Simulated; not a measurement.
# CaAu2Re2, RPBE: a self-consistent calculation at fixed positions

Program: an electronic-structure code (development build), plane waves with its own PAW datasets. The cell is a known structure type with other elements put in, at an estimated volume. It was generated, and needn't be a real material.

## Input

Lengths are in Å, energies in eV and positions fractional. Keys for the starting density, mixing and convergence are left out.

```yaml
crystal:
  lattice:
    - [0.0, 4.312846, 0.0]
    - [4.312846, 0.0, 0.0]
    - [2.156423, 2.156423, -5.001703]
  atoms:
    - { symbol: Ca, position: [0.0, 0.0, 0.0] }
    - { symbol: Au, position: [0.75, 0.25, 0.5] }
    - { symbol: Au, position: [0.25, 0.75, 0.5] }
    - { symbol: Re, position: [0.362, 0.362, 0.276] }
    - { symbol: Re, position: [0.638, 0.638, 0.724] }
kpoints:
  mp_grid: { grid: [5, 5, 4], shift: [0.0, 0.0, 0.0] }
magnetization:
  spin_polarized: false
scf:
  occupations: { method: fermi_dirac }
  lower_state_search: "off"
hamiltonian:
  pseudopotentials: { kind: paw }
  xc: rpbe
basis:
  ecutwfc: 420
```

## Result

- Free energy: -49904.1604 eV per cell, -9980.8321 eV per atom (its zero depends on the PAW datasets)
- Energy extrapolated to zero smearing: -49904.0729 eV per cell
- Valence electrons: 78
- k-points at the start of the run: 33
- Spin: not polarised

Electrons near each atom are the smooth valence density's integral over a sphere (radii in Å: Ca 1.40, Au 1.40, Re 1.40). The spheres may overlap, only waves up to 11 Å⁻¹ are summed, and the values aren't ionic charges.

| Atom | Electrons |
|---|---|
| Ca 1 | 8.47 |
| Au 2 | 18.53 |
| Au 3 | 18.53 |
| Re 4 | 13.99 |
| Re 5 | 13.99 |

Long-wave Fourier components of the smooth valence density, as its integral over the cell times exp(-iG·r), in electrons:

| h k l | d, Å | Re | Im |
|---|---|---|---|
| 0 0 1 | 5.002 | -27.5 | 0.00 |
| 0 1 0 | 3.960 | -6.71 | 0.00 |
| 0 1 1 | 3.960 | -6.71 | 0.00 |
| 1 0 0 | 3.960 | -6.71 | 0.00 |
| 1 0 1 | 3.960 | -6.71 | 0.00 |
| 1 1 1 | 3.050 | -1.23 | 0.00 |
| 1 -1 0 | 3.050 | -1.23 | 0.00 |
| 0 1 2 | 2.638 | 17.0 | 0.00 |
| 0 1 -1 | 2.638 | 17.0 | 0.00 |
| 1 0 2 | 2.638 | 17.0 | 0.00 |
| 1 0 -1 | 2.638 | 17.0 | 0.00 |
| 1 1 0 | 2.604 | 22.8 | 0.00 |
| 1 1 2 | 2.604 | 22.8 | 0.00 |
| 1 -1 1 | 2.604 | 22.8 | 0.00 |

This state isn't known to be the ground state.
